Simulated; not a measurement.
# SrBi2, r2SCAN: a self-consistent calculation at fixed positions

Program: an electronic-structure code (development build), plane waves with its own PAW datasets. The cell is a known structure type with other elements put in, then strained and with its atoms displaced. It was generated, and needn't be a real material.

## Input

Lengths are in Å, energies in eV and positions fractional. Keys for the starting density, mixing and convergence are left out.

```yaml
crystal:
  lattice:
    - [-0.050359, 3.464092, 3.48243]
    - [3.406769, -0.025043, 3.457114]
    - [3.451679, 3.483686, -0.069953]
  atoms:
    - { symbol: Sr, position: [0.018134, 0.986572, 0.97925] }
    - { symbol: Bi, position: [0.236479, 0.265054, 0.227405] }
    - { symbol: Bi, position: [0.750229, 0.772664, 0.713596] }
kpoints:
  mp_grid: { grid: [5, 5, 5], shift: [0.0, 0.5, 0.5] }
magnetization:
  spin_polarized: false
scf:
  occupations: { method: methfessel_paxton, width: 0.0175 }
  lower_state_search: "off"
hamiltonian:
  pseudopotentials: { kind: paw }
  xc: r2scan
basis:
  ecutwfc: 500
```

## Result

- Free energy: -28376.4592 eV per cell, -9458.8197 eV per atom (its zero depends on the PAW datasets)
- Energy extrapolated to zero smearing: -28376.4592 eV per cell
- Valence electrons: 40
- k-points at the start of the run: 63
- Spin: not polarised

Electrons near each atom are the smooth valence density's integral over a sphere (radii in Å: Sr 1.40, Bi 1.40). The spheres may overlap, only waves up to 11 Å⁻¹ are summed, and the values aren't ionic charges.

| Atom | Electrons |
|---|---|
| Sr 1 | 8.38 |
| Bi 2 | 13.02 |
| Bi 3 | 13.02 |

Long-wave Fourier components of the smooth valence density, as its integral over the cell times exp(-iG·r), in electrons:

| h k l | d, Å | Re | Im |
|---|---|---|---|
| 0 0 1 | 4.072 | 5.30 | 0.64 |
| 1 0 0 | 4.042 | 7.03 | -0.68 |
| 0 1 0 | 4.002 | 6.58 | 0.48 |
| 1 1 1 | 3.964 | 5.57 | 0.56 |
| 1 1 0 | 3.503 | -12.8 | 1.25 |
| 1 0 1 | 3.486 | -12.4 | -4.05 |
| 0 1 1 | 3.453 | -12.9 | -0.06 |
| 1 0 -1 | 2.494 | 15.8 | -2.65 |
| 0 1 -1 | 2.487 | 15.4 | -3.89 |
| 1 -1 0 | 2.456 | 15.5 | 1.28 |
| 2 1 1 | 2.456 | 15.5 | 1.79 |
| 1 1 2 | 2.451 | 15.1 | 4.33 |
| 1 2 1 | 2.426 | 15.4 | 0.50 |
| 1 1 -1 | 2.132 | 3.68 | -0.71 |

This state isn't known to be the ground state.
